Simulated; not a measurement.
# GdSe, PBE: a self-consistent calculation at fixed positions

Program: an electronic-structure code (development build), plane waves with its own PAW datasets. The cell matches entry 9008640 of the Crystallography Open Database, at 1.044 times its volume per atom.

## Input

Lengths are in Å, energies in eV and positions fractional. Keys for the starting density, mixing and convergence are left out.

```yaml
crystal:
  lattice:
    - [0.0, 2.926706, 2.926706]
    - [2.926706, 0.0, 2.926706]
    - [2.926706, 2.926706, 0.0]
  atoms:
    - { symbol: Gd, position: [0.0, 0.0, 0.0] }
    - { symbol: Se, position: [0.5, 0.5, 0.5] }
kpoints:
  mp_grid: { grid: [5, 5, 5], shift: [0.0, 0.0, 0.0] }
magnetization:
  spin_polarized: false
scf:
  occupations: { method: fermi_dirac }
  lower_state_search: "off"
hamiltonian:
  pseudopotentials: { kind: paw }
  xc: pbe
basis:
  ecutwfc: 420
```

## Result

- Free energy: -14798.3908 eV per cell, -7399.1954 eV per atom (its zero depends on the PAW datasets)
- Energy extrapolated to zero smearing: -14797.9704 eV per cell
- Valence electrons: 34
- k-points at the start of the run: 10
- Spin: not polarised

Electrons near each atom are the smooth valence density's integral over a sphere (radii in Å: Gd 1.40, Se 1.40). The spheres may overlap, only waves up to 11 Å⁻¹ are summed, and the values aren't ionic charges.

| Atom | Electrons |
|---|---|
| Gd 1 | 15.92 |
| Se 2 | 15.20 |

Long-wave Fourier components of the smooth valence density, as its integral over the cell times exp(-iG·r), in electrons:

| h k l | d, Å | Re | Im |
|---|---|---|---|
| 0 0 1 | 3.380 | -0.16 | 0.00 |
| 0 1 0 | 3.380 | -0.16 | 0.00 |
| 1 0 0 | 3.380 | -0.16 | 0.00 |
| 1 1 1 | 3.380 | -0.16 | 0.00 |
| 0 1 1 | 2.927 | 21.1 | 0.00 |
| 1 0 1 | 2.927 | 21.1 | 0.00 |
| 1 1 0 | 2.927 | 21.1 | 0.00 |
| 0 1 -1 | 2.070 | 15.0 | 0.00 |
| 1 0 -1 | 2.070 | 15.0 | 0.00 |
| 1 1 2 | 2.070 | 15.0 | 0.00 |
| 1 2 1 | 2.070 | 15.0 | 0.00 |
| 1 -1 0 | 2.070 | 15.0 | 0.00 |
| 2 1 1 | 2.070 | 15.0 | 0.00 |
| 0 1 2 | 1.765 | -1.39 | 0.00 |

This state isn't known to be the ground state.
